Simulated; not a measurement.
# Th2Co2, PBE: a self-consistent calculation at fixed positions

Program: an electronic-structure code (development build), plane waves with its own PAW datasets. The cell is disordered. It was generated, and needn't be a real material.

## Input

Lengths are in Å, energies in eV and positions fractional. Keys for the starting density, mixing and convergence are left out.

```yaml
crystal:
  lattice:
    - [3.864805, 0.468211, -0.190485]
    - [0.195396, 4.733309, 0.32361]
    - [-0.195797, 0.025406, 5.303443]
  atoms:
    - { symbol: Th, position: [0.052615, 0.092801, 0.761608] }
    - { symbol: Th, position: [0.507218, 0.62029, 0.453954] }
    - { symbol: Co, position: [0.198189, 0.180232, 0.260666] }
    - { symbol: Co, position: [0.704107, 0.667439, 0.965553] }
kpoints:
  mp_grid: { grid: [5, 4, 4], shift: [0.0, 0.5, 0.5] }
magnetization:
  spin_polarized: false
scf:
  occupations: { method: fermi_dirac }
  lower_state_search: "off"
hamiltonian:
  pseudopotentials: { kind: paw }
  xc: pbe
basis:
  ecutwfc: 420
```

## Result

- Free energy: -36718.3306 eV per cell, -9179.5827 eV per atom (its zero depends on the PAW datasets)
- Energy extrapolated to zero smearing: -36718.2453 eV per cell
- Valence electrons: 58
- k-points at the start of the run: 40
- Spin: not polarised

Electrons near each atom are the smooth valence density's integral over a sphere (radii in Å: Th 1.40, Co 1.39). The spheres may overlap, only waves up to 11 Å⁻¹ are summed, and the values aren't ionic charges.

| Atom | Electrons |
|---|---|
| Th 1 | 8.69 |
| Th 2 | 8.68 |
| Co 3 | 16.58 |
| Co 4 | 16.52 |

Long-wave Fourier components of the smooth valence density, as its integral over the cell times exp(-iG·r), in electrons:

| h k l | d, Å | Re | Im |
|---|---|---|---|
| 0 0 1 | 5.268 | 6.82 | -6.27 |
| 0 1 0 | 4.672 | -0.26 | 0.45 |
| 1 0 0 | 3.831 | 0.16 | -1.45 |
| 0 1 1 | 3.655 | -14.1 | 7.10 |
| 0 1 -1 | 3.355 | 7.85 | 11.1 |
| 1 0 -1 | 3.253 | 14.3 | 12.4 |
| 1 1 0 | 3.234 | -12.7 | -25.2 |
| 1 0 1 | 2.964 | -13.2 | 12.1 |
| 1 1 -1 | 2.785 | -5.04 | -14.0 |
| 1 -1 0 | 2.749 | 29.0 | -1.24 |
| 1 1 1 | 2.729 | -13.9 | 2.22 |
| 0 0 2 | 2.634 | -1.43 | 8.59 |
| 1 -1 -1 | 2.568 | 9.34 | 3.01 |
| 0 1 2 | 2.384 | -15.8 | 18.4 |

This state isn't known to be the ground state.
